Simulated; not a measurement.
# Pt6Y2, RPBE: a self-consistent calculation at fixed positions

Program: an electronic-structure code (development build), plane waves with its own PAW datasets. The cell is a known structure type with other elements put in, at an estimated volume, with no exact symmetry. It was generated, and needn't be a real material.

## Input

Lengths are in Å, energies in eV and positions fractional. Keys for the starting density, mixing and convergence are left out.

```yaml
crystal:
  lattice:
    - [3.09025166, 4.96922724, 0.00060222]
    - [3.13757029, -4.99990725, -0.11740784]
    - [0.08020813, -0.05254224, -4.21699934]
  atoms:
    - { symbol: Pt, position: [0.831721, 0.183952, 0.772351] }
    - { symbol: Pt, position: [0.150635, 0.805176, 0.292619] }
    - { symbol: "Y", position: [0.333676, 0.610583, 0.766998] }
    - { symbol: "Y", position: [0.6258, 0.358262, 0.227412] }
    - { symbol: Pt, position: [0.295053, 0.134419, 0.769117] }
    - { symbol: Pt, position: [0.68022, 0.8753, 0.226533] }
    - { symbol: Pt, position: [0.129183, 0.313945, 0.247854] }
    - { symbol: Pt, position: [0.878472, 0.693017, 0.745069] }
kpoints:
  mp_grid: { grid: [4, 4, 4], shift: [0.0, 0.0, 0.0] }
magnetization:
  spin_polarized: false
scf:
  occupations: { method: fermi_dirac }
  lower_state_search: "off"
hamiltonian:
  pseudopotentials: { kind: paw }
  xc: rpbe
basis:
  ecutwfc: 420
```

## Result

- Free energy: -82935.4095 eV per cell, -10366.9262 eV per atom (its zero depends on the PAW datasets)
- Energy extrapolated to zero smearing: -82935.3407 eV per cell
- Valence electrons: 130
- k-points at the start of the run: 36
- Spin: not polarised

Electrons near each atom are the smooth valence density's integral over a sphere (radii in Å: Pt 1.40, Y 1.40). The spheres may overlap, only waves up to 11 Å⁻¹ are summed, and the values aren't ionic charges.

| Atom | Electrons |
|---|---|
| Pt 1 | 17.25 |
| Pt 2 | 17.26 |
| Y 3 | 9.36 |
| Y 4 | 9.27 |
| Pt 5 | 17.22 |
| Pt 6 | 17.17 |
| Pt 7 | 17.32 |
| Pt 8 | 17.31 |

Long-wave Fourier components of the smooth valence density, as its integral over the cell times exp(-iG·r), in electrons:

| h k l | d, Å | Re | Im |
|---|---|---|---|
| 0 1 0 | 5.301 | 9.03 | -1.16 |
| 1 0 0 | 5.258 | 16.8 | -1.74 |
| 1 -1 0 | 4.983 | 5.11 | 0.96 |
| 0 0 1 | 4.214 | 3.56 | 0.44 |
| 0 1 1 | 3.373 | 9.20 | -5.15 |
| 1 0 1 | 3.319 | -8.38 | 6.25 |
| 1 0 -1 | 3.258 | 1.96 | 1.53 |
| 1 -1 -1 | 3.256 | -10.4 | 3.27 |
| 0 1 -1 | 3.229 | -7.37 | -4.93 |
| 1 -1 1 | 3.180 | 13.8 | 5.76 |
| 1 1 0 | 3.112 | -8.76 | 4.45 |
| 1 -2 0 | 2.942 | -13.5 | 2.11 |
| 2 -1 0 | 2.920 | -13.2 | -4.66 |
| 0 2 0 | 2.650 | -28.9 | -0.28 |

This state isn't known to be the ground state.
